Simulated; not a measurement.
# V2P2Na2O10, PBE: a self-consistent calculation at fixed positions

Program: an electronic-structure code (development build), plane waves with its own PAW datasets. The cell is strained, with displaced atoms. It was generated, and needn't be a real material.

## Input

Lengths are in Å, energies in eV and positions fractional. Keys for the starting density, mixing and convergence are left out.

```yaml
crystal:
  lattice:
    - [6.834743, -0.081297, -0.07328]
    - [-0.105385, 8.473509, 0.071503]
    - [-3.251129, 0.092238, 6.368137]
  atoms:
    - { symbol: V, position: [0.77827, 0.273473, 0.019055] }
    - { symbol: V, position: [0.257927, 0.770451, 0.978456] }
    - { symbol: P, position: [0.274121, 0.426008, 0.23439] }
    - { symbol: P, position: [0.73573, 0.934902, 0.751081] }
    - { symbol: Na, position: [0.236461, 0.415809, 0.703305] }
    - { symbol: Na, position: [0.747207, 0.887717, 0.285117] }
    - { symbol: O, position: [0.738208, 0.187897, 0.732214] }
    - { symbol: O, position: [0.249472, 0.681378, 0.269843] }
    - { symbol: O, position: [0.841806, 0.046403, 0.142293] }
    - { symbol: O, position: [0.134454, 0.529882, 0.876165] }
    - { symbol: O, position: [0.044041, 0.333468, 0.096328] }
    - { symbol: O, position: [0.956661, 0.848752, 0.915898] }
    - { symbol: O, position: [0.654282, 0.453215, 0.880966] }
    - { symbol: O, position: [0.374848, 0.998756, 0.11915] }
    - { symbol: O, position: [0.427641, 0.185701, 0.894276] }
    - { symbol: O, position: [0.542095, 0.69174, 0.070199] }
kpoints:
  mp_grid: { grid: [3, 2, 3], shift: [0.0, 0.0, 0.5] }
magnetization:
  spin_polarized: false
scf:
  occupations: { method: fermi_dirac }
  lower_state_search: "off"
hamiltonian:
  pseudopotentials: { kind: paw }
  xc: pbe
basis:
  ecutwfc: 420
```

## Result

- Free energy: -15968.6032 eV per cell, -998.0377 eV per atom (its zero depends on the PAW datasets)
- Energy extrapolated to zero smearing: -15968.4350 eV per cell
- Valence electrons: 114
- k-points at the start of the run: 10
- Spin: not polarised

Electrons near each atom are the smooth valence density's integral over a sphere (radii in Å: V 1.40, P 1.39, Na 1.40, O 0.95). The spheres may overlap, only waves up to 11 Å⁻¹ are summed, and the values aren't ionic charges.

| Atom | Electrons |
|---|---|
| V 1 | 13.14 |
| V 2 | 12.15 |
| P 3 | 4.80 |
| P 4 | 4.88 |
| Na 5 | 8.49 |
| Na 6 | 8.58 |
| O 7 | 5.39 |
| O 8 | 5.35 |
| O 9 | 5.46 |
| O 10 | 5.43 |
| O 11 | 5.87 |
| O 12 | 5.72 |
| O 13 | 5.47 |
| O 14 | 5.29 |
| O 15 | 5.28 |
| O 16 | 5.45 |

Long-wave Fourier components of the smooth valence density, as its integral over the cell times exp(-iG·r), in electrons:

| h k l | d, Å | Re | Im |
|---|---|---|---|
| 0 1 0 | 8.471 | -0.38 | -1.55 |
| 0 0 1 | 6.332 | 52.8 | 0.27 |
| 1 0 0 | 6.054 | 0.33 | 0.08 |
| 1 0 -1 | 5.974 | -0.27 | 0.16 |
| 0 1 1 | 5.113 | 13.3 | -12.8 |
| 0 1 -1 | 5.032 | -12.9 | 11.1 |
| 1 -1 0 | 4.958 | -18.6 | 22.3 |
| 1 -1 -1 | 4.951 | -31.4 | -2.15 |
| 1 1 0 | 4.893 | 14.2 | 17.6 |
| 1 1 -1 | 4.816 | 27.9 | -9.72 |
| 0 2 0 | 4.235 | -10.5 | 15.4 |
| 1 0 1 | 3.617 | 3.89 | 0.09 |
| 1 0 -2 | 3.566 | -0.22 | -0.82 |
| 0 2 1 | 3.548 | -15.4 | 4.89 |

This state isn't known to be the ground state.
